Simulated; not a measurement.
# Nb4Se8Ga, r2SCAN: a self-consistent calculation at fixed positions

Program: an electronic-structure code (development build), plane waves with its own PAW datasets. The cell matches entry 1008802 of the Crystallography Open Database, at 1.014 times its volume per atom.

## Input

Lengths are in Å, energies in eV and positions fractional. Keys for the starting density, mixing and convergence are left out.

```yaml
crystal:
  lattice:
    - [0.0, 5.234042, 5.234042]
    - [5.234042, 0.0, 5.234042]
    - [5.234042, 5.234042, 0.0]
  atoms:
    - { symbol: Nb, position: [0.3969, 0.3969, 0.3969] }
    - { symbol: Nb, position: [0.8093, 0.3969, 0.3969] }
    - { symbol: Nb, position: [0.3969, 0.3969, 0.8093] }
    - { symbol: Nb, position: [0.3969, 0.8093, 0.3969] }
    - { symbol: Se, position: [0.6357, 0.6357, 0.6357] }
    - { symbol: Se, position: [0.0929, 0.6357, 0.6357] }
    - { symbol: Se, position: [0.6357, 0.6357, 0.0929] }
    - { symbol: Se, position: [0.6357, 0.0929, 0.6357] }
    - { symbol: Se, position: [0.1344, 0.1344, 0.1344] }
    - { symbol: Se, position: [0.5968, 0.1344, 0.1344] }
    - { symbol: Se, position: [0.1344, 0.1344, 0.5968] }
    - { symbol: Se, position: [0.1344, 0.5968, 0.1344] }
    - { symbol: Ga, position: [0.0, 0.0, 0.0] }
kpoints:
  mp_grid: { grid: [3, 3, 3], shift: [0.0, 0.0, 0.0] }
magnetization:
  spin_polarized: false
scf:
  occupations: { method: cold, width: 0.0267 }
  lower_state_search: "off"
hamiltonian:
  pseudopotentials: { kind: paw }
  xc: r2scan
basis:
  ecutwfc: 500
```

## Result

- Free energy: -65882.3284 eV per cell, -5067.8714 eV per atom (its zero depends on the PAW datasets)
- Energy extrapolated to zero smearing: -65882.3273 eV per cell
- Valence electrons: 193
- k-points at the start of the run: 4
- Spin: not polarised

Electrons near each atom are the smooth valence density's integral over a sphere (radii in Å: Nb 1.40, Se 1.40, Ga 1.40). The spheres may overlap, only waves up to 11 Å⁻¹ are summed, and the values aren't ionic charges.

| Atom | Electrons |
|---|---|
| Nb 1 | 11.33 |
| Nb 2 | 11.33 |
| Nb 3 | 11.33 |
| Nb 4 | 11.33 |
| Se 5 | 15.21 |
| Se 6 | 15.21 |
| Se 7 | 15.21 |
| Se 8 | 15.21 |
| Se 9 | 15.15 |
| Se 10 | 15.15 |
| Se 11 | 15.15 |
| Se 12 | 15.15 |
| Ga 13 | 12.08 |

Long-wave Fourier components of the smooth valence density, as its integral over the cell times exp(-iG·r), in electrons:

| h k l | d, Å | Re | Im |
|---|---|---|---|
| 0 1 0 | 6.044 | -9.90 | -8.89 |
| 1 0 0 | 6.044 | -9.90 | -8.89 |
| 1 1 1 | 6.044 | -9.90 | 8.89 |
| 0 0 1 | 6.044 | -9.90 | -8.89 |
| 0 1 1 | 5.234 | 8.40 | 0.00 |
| 1 0 1 | 5.234 | 8.40 | 0.00 |
| 1 1 0 | 5.234 | 8.40 | 0.00 |
| 1 -1 0 | 3.701 | 13.9 | 0.00 |
| 1 2 1 | 3.701 | 13.9 | 0.00 |
| 2 1 1 | 3.701 | 13.9 | 0.00 |
| 0 1 -1 | 3.701 | 13.9 | 0.00 |
| 1 0 -1 | 3.701 | 13.9 | 0.00 |
| 1 1 2 | 3.701 | 13.9 | 0.00 |
| 0 2 1 | 3.156 | 15.7 | -9.94 |

This state isn't known to be the ground state.
